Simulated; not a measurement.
# Br3Na3Sc2Au4In2, a composed functional: a self-consistent calculation at fixed positions

Program: an electronic-structure code (development build), plane waves with its own PAW datasets. The cell is a stack of two films. It was generated, and needn't be a real material.

## Input

Lengths are in Å, energies in eV and positions fractional. Keys for the starting density, mixing and convergence are left out.

```yaml
crystal:
  lattice:
    - [4.559827, 0.125849, -0.022487]
    - [-0.125849, -4.446572, -0.018477]
    - [-0.078791, 0.06474, 15.713629]
  atoms:
    - { symbol: Br, position: [0.979542, 0.419187, 0.078125] }
    - { symbol: Br, position: [0.463645, 0.80503, 0.240195] }
    - { symbol: Br, position: [0.959904, 0.44332, 0.435027] }
    - { symbol: Na, position: [0.406851, 0.902824, 0.083522] }
    - { symbol: Na, position: [0.004422, 0.411277, 0.263838] }
    - { symbol: Na, position: [0.448718, 0.936911, 0.405685] }
    - { symbol: Sc, position: [0.876402, 0.886422, 0.571231] }
    - { symbol: Sc, position: [0.373217, 0.299866, 0.796364] }
    - { symbol: Au, position: [0.415672, 0.787845, 0.707943] }
    - { symbol: Au, position: [0.842319, 0.241138, 0.941185] }
    - { symbol: Au, position: [0.864876, 0.323389, 0.68746] }
    - { symbol: Au, position: [0.369567, 0.747888, 0.930762] }
    - { symbol: In, position: [0.313255, 0.364945, 0.576056] }
    - { symbol: In, position: [0.827467, 0.831362, 0.817993] }
kpoints:
  mp_grid: { grid: [4, 4, 2], shift: [0.5, 0.0, 0.5] }
magnetization:
  spin_polarized: false
scf:
  occupations: { method: fermi_dirac }
  lower_state_search: "off"
hamiltonian:
  pseudopotentials: { kind: paw }
  xc: { exchange: rpw86, correlation: pbe }
basis:
  ecutwfc: 420
```

## Result

- Free energy: -81466.0645 eV per cell, -5819.0046 eV per atom (its zero depends on the PAW datasets)
- Energy extrapolated to zero smearing: -81465.9730 eV per cell
- Valence electrons: 172
- k-points at the start of the run: 16
- Spin: not polarised

Electrons near each atom are the smooth valence density's integral over a sphere (radii in Å: Br 1.40, Na 1.40, Sc 1.40, Au 1.40, In 1.40). The spheres may overlap, only waves up to 11 Å⁻¹ are summed, and the values aren't ionic charges.

| Atom | Electrons |
|---|---|
| Br 1 | 6.25 |
| Br 2 | 6.15 |
| Br 3 | 6.15 |
| Na 4 | 8.47 |
| Na 5 | 8.29 |
| Na 6 | 8.30 |
| Sc 7 | 9.53 |
| Sc 8 | 9.67 |
| Au 9 | 18.05 |
| Au 10 | 17.92 |
| Au 11 | 17.99 |
| Au 12 | 17.84 |
| In 13 | 11.64 |
| In 14 | 11.68 |

Long-wave Fourier components of the smooth valence density, as its integral over the cell times exp(-iG·r), in electrons:

| h k l | d, Å | Re | Im |
|---|---|---|---|
| 0 0 1 | 15.713 | 9.46 | 51.3 |
| 0 0 2 | 7.856 | -5.66 | 1.42 |
| 0 0 3 | 5.237 | 18.7 | 10.1 |
| 1 0 0 | 4.554 | -5.68 | -1.38 |
| 0 1 0 | 4.441 | -0.71 | 3.78 |
| 1 0 -1 | 4.386 | 3.48 | 7.01 |
| 1 0 1 | 4.362 | -11.6 | -2.87 |
| 0 1 -1 | 4.284 | 3.60 | 4.85 |
| 0 1 1 | 4.264 | 5.00 | 6.11 |
| 1 0 -2 | 3.958 | 6.54 | 1.24 |
| 0 0 4 | 3.928 | 2.95 | 19.9 |
| 1 0 2 | 3.923 | -1.19 | -5.99 |
| 0 1 -2 | 3.881 | 12.3 | -9.00 |
| 0 1 2 | 3.852 | 1.13 | 2.25 |

This state isn't known to be the ground state.
